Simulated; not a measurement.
# V2C2O6, r2SCAN +U: a self-consistent calculation at fixed positions

Program: an electronic-structure code (development build), plane waves with its own PAW datasets. The cell is a known structure type with other elements put in, at an estimated volume. It was generated, and needn't be a real material.

## Input

Lengths are in Å, energies in eV and positions fractional. Keys for the starting density, mixing and convergence are left out.

```yaml
crystal:
  lattice:
    - [2.28091704, 3.9506619, 0.0]
    - [-2.28091704, 3.9506619, 0.0]
    - [0.0, -2.63377193, 4.92861057]
  atoms:
    - { symbol: V, position: [0.0, 0.0, 0.0] }
    - { symbol: V, position: [0.5, 0.5, 0.5] }
    - { symbol: C, position: [0.25, 0.25, 0.75] }
    - { symbol: C, position: [0.75, 0.75, 0.25] }
    - { symbol: O, position: [0.529, 0.971, 0.75] }
    - { symbol: O, position: [0.25, 0.529, 0.75] }
    - { symbol: O, position: [0.971, 0.25, 0.75] }
    - { symbol: O, position: [0.471, 0.029, 0.25] }
    - { symbol: O, position: [0.75, 0.471, 0.25] }
    - { symbol: O, position: [0.029, 0.75, 0.25] }
kpoints:
  mp_grid: { grid: [5, 5, 4], shift: [0.0, 0.0, 0.0] }
magnetization:
  spin_polarized: false
scf:
  occupations: { method: tetrahedron }
  lower_state_search: "off"
hamiltonian:
  pseudopotentials: { kind: paw }
  xc: r2scan
  hubbard:
    projectors: all-electron-ortho-atomic
    sites: [{ species: V, l: d, u_eff: 2.24 }]
basis:
  ecutwfc: 500
```

## Result

- Free energy: -9743.4698 eV per cell, -974.3470 eV per atom (its zero depends on the PAW datasets)
- Valence electrons: 70
- k-points at the start of the run: 33
- Spin: not polarised

Electrons near each atom are the smooth valence density's integral over a sphere (radii in Å: V 1.40, C 1.06, O 0.95). The spheres may overlap, only waves up to 11 Å⁻¹ are summed, and the values aren't ionic charges.

| Atom | Electrons |
|---|---|
| V 1 | 12.54 |
| V 2 | 12.54 |
| C 3 | 6.12 |
| C 4 | 6.12 |
| O 5 | 6.08 |
| O 6 | 6.08 |
| O 7 | 6.08 |
| O 8 | 6.08 |
| O 9 | 6.08 |
| O 10 | 6.08 |

Eigenvalues of the Hubbard occupation matrices (for one spin):

- V 1 3d: 0.05 0.14 0.14 0.73 0.73
- V 2 3d: 0.05 0.14 0.14 0.73 0.73

Long-wave Fourier components of the smooth valence density, as its integral over the cell times exp(-iG·r), in electrons:

| h k l | d, Å | Re | Im |
|---|---|---|---|
| 0 1 -1 | 3.484 | 7.57 | 0.00 |
| 1 0 -1 | 3.484 | 7.57 | 0.00 |
| 1 1 0 | 3.484 | 7.57 | 0.00 |
| 0 1 1 | 2.699 | 24.4 | 0.00 |
| 1 0 1 | 2.699 | 24.4 | 0.00 |
| 1 1 -2 | 2.699 | 24.4 | 0.00 |
| 0 0 2 | 2.464 | -11.8 | 0.00 |
| 1 2 -1 | 2.281 | 6.56 | 0.00 |
| 1 -1 0 | 2.281 | 6.56 | 0.00 |
| 2 1 -1 | 2.281 | 6.56 | 0.00 |
| 1 2 -2 | 2.070 | 14.8 | 0.00 |
| 2 1 -2 | 2.070 | -14.8 | 0.00 |
| 1 2 0 | 2.070 | -14.8 | 0.00 |
| 1 -1 1 | 2.070 | -14.8 | 0.00 |

A later search on this cell and these settings reached a state 17 meV per atom lower, so the state above isn't the ground state.
